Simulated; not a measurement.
# RbF3V, ωPBEh: a self-consistent calculation at fixed positions

Program: an electronic-structure code (development build), plane waves with its own PAW datasets. The cell is strained, with displaced atoms. It was generated, and needn't be a real material.

## Input

Lengths are in Å, energies in eV and positions fractional. Keys for the starting density, mixing and convergence are left out.

```yaml
crystal:
  lattice:
    - [4.056802, 0.023889, -0.006536]
    - [0.023889, 4.079893, -0.010687]
    - [-0.006536, -0.010687, 4.00172]
  atoms:
    - { symbol: Rb, position: [0.99527, 0.015215, 0.031819] }
    - { symbol: F, position: [0.509256, 0.532837, 0.997952] }
    - { symbol: F, position: [0.997074, 0.491205, 0.52043] }
    - { symbol: F, position: [0.508164, 0.003553, 0.494446] }
    - { symbol: V, position: [0.523989, 0.471597, 0.515307], spin: 2.0 }
kpoints:
  mp_grid: { grid: [3, 3, 3], shift: [0, 0, 0] }
magnetization:
  spin_polarized: true
scf:
  occupations: { method: fermi_dirac }
hamiltonian:
  pseudopotentials: { kind: paw }
  xc: wpbeh
basis:
  ecutwfc: 420
```

## Result

The hybrid ran on the mesh above. Its free energy and density were then corrected to a 5×5×5 mesh, by adding the change that a PBE run showed between the two meshes.

- Free energy: -8612.7977 eV per cell, -1722.5595 eV per atom (its zero depends on the PAW datasets)
- Valence electrons: 43
- k-points at the start of the run: 14
- Spin: collinear
- Total spin moment of the cell: about 3.0 μB

Electrons near each atom are the smooth valence density's integral over a sphere (radii in Å: Rb 1.40, F 0.96, V 1.40). The spheres may overlap, only waves up to 11 Å⁻¹ are summed, and the values aren't ionic charges. The spin moments are the program's own, from other spheres that don't overlap.

| Atom | Electrons | Spin moment, μB |
|---|---|---|
| Rb 1 | 7.52 | 0.00 |
| F 2 | 6.81 | 0.03 |
| F 3 | 6.81 | 0.03 |
| F 4 | 6.81 | 0.04 |
| V 5 | 12.73 | 2.11 |

Long-wave Fourier components of the smooth valence density, as its integral over the cell times exp(-iG·r), in electrons:

| h k l | d, Å | Re | Im |
|---|---|---|---|
| 0 1 0 | 4.080 | -10.2 | -1.52 |
| 1 0 0 | 4.057 | -10.3 | 2.46 |
| 0 0 1 | 4.002 | -10.4 | 0.48 |
| 1 1 0 | 2.894 | 6.58 | -1.45 |
| 0 1 -1 | 2.864 | 6.38 | 5.11 |
| 1 -1 0 | 2.860 | 6.12 | -1.01 |
| 1 0 -1 | 2.853 | 6.58 | -0.43 |
| 0 1 1 | 2.849 | 6.52 | 0.12 |
| 1 0 1 | 2.844 | 6.34 | -1.90 |
| 1 1 -1 | 2.352 | 9.66 | -1.36 |
| 1 1 1 | 2.338 | 9.62 | -1.85 |
| 1 -1 1 | 2.328 | 10.3 | 2.69 |
| 1 -1 -1 | 2.325 | 9.78 | 3.24 |
| 0 2 0 | 2.040 | 19.5 | 0.34 |

This state isn't known to be the ground state. A hybrid can settle in a wrong state on a partly filled d or f shell, so these values are doubtful.
